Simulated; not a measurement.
# SrGaHSi, a composed functional: a self-consistent calculation at fixed positions

Program: an electronic-structure code (development build), plane waves with its own PAW datasets. The cell is disordered. It was generated, and needn't be a real material.

## Input

Lengths are in Å, energies in eV and positions fractional. Keys for the starting density, mixing and convergence are left out.

```yaml
crystal:
  lattice:
    - [5.039207, 0.131368, -0.628234]
    - [0.101992, 5.667631, -0.275529]
    - [0.308579, 0.341501, 2.934283]
  atoms:
    - { symbol: Sr, position: [0.945956, 0.15073, 0.281852] }
    - { symbol: Ga, position: [0.801296, 0.668013, 0.955483] }
    - { symbol: H, position: [0.603464, 0.39901, 0.682345] }
    - { symbol: Si, position: [0.394679, 0.777769, 0.445782] }
kpoints:
  mp_grid: { grid: [4, 3, 6], shift: [0.0, 0.5, 0.5] }
magnetization:
  spin_polarized: false
scf:
  occupations: { method: fermi_dirac, width: 0.0171 }
  lower_state_search: "off"
hamiltonian:
  pseudopotentials: { kind: paw }
  xc: { exchange: r2scan, correlation: pbesol }
basis:
  ecutwfc: 500
```

## Result

- Free energy: -8012.4309 eV per cell, -2003.1077 eV per atom (its zero depends on the PAW datasets)
- Energy extrapolated to zero smearing: -8012.4298 eV per cell
- Valence electrons: 28
- k-points at the start of the run: 36
- Spin: not polarised

Electrons near each atom are the smooth valence density's integral over a sphere (radii in Å: Sr 1.40, Ga 1.40, H 0.66, Si 1.40). The spheres may overlap, only waves up to 11 Å⁻¹ are summed, and the values aren't ionic charges.

| Atom | Electrons |
|---|---|
| Sr 1 | 8.13 |
| Ga 2 | 12.01 |
| H 3 | 0.58 |
| Si 4 | 3.03 |

Long-wave Fourier components of the smooth valence density, as its integral over the cell times exp(-iG·r), in electrons:

| h k l | d, Å | Re | Im |
|---|---|---|---|
| 0 1 0 | 5.654 | -1.48 | 6.19 |
| 1 0 0 | 5.073 | 7.53 | 12.0 |
| 1 1 0 | 3.875 | -3.52 | -6.96 |
| 1 -1 0 | 3.684 | 7.13 | -1.86 |
| 0 0 1 | 2.963 | 6.56 | -1.65 |
| 0 2 0 | 2.827 | -6.43 | -10.5 |
| 0 1 1 | 2.703 | -9.19 | 3.34 |
| 1 0 -1 | 2.580 | 3.91 | 10.6 |
| 0 1 -1 | 2.552 | 0.05 | 10.8 |
| 1 0 1 | 2.537 | 0.90 | 4.32 |
| 2 0 0 | 2.536 | -3.42 | 7.18 |
| 1 2 0 | 2.525 | 5.39 | -10.2 |
| 1 -2 0 | 2.418 | -9.31 | 1.64 |
| 1 1 1 | 2.392 | -10.0 | -5.13 |

This state isn't known to be the ground state.
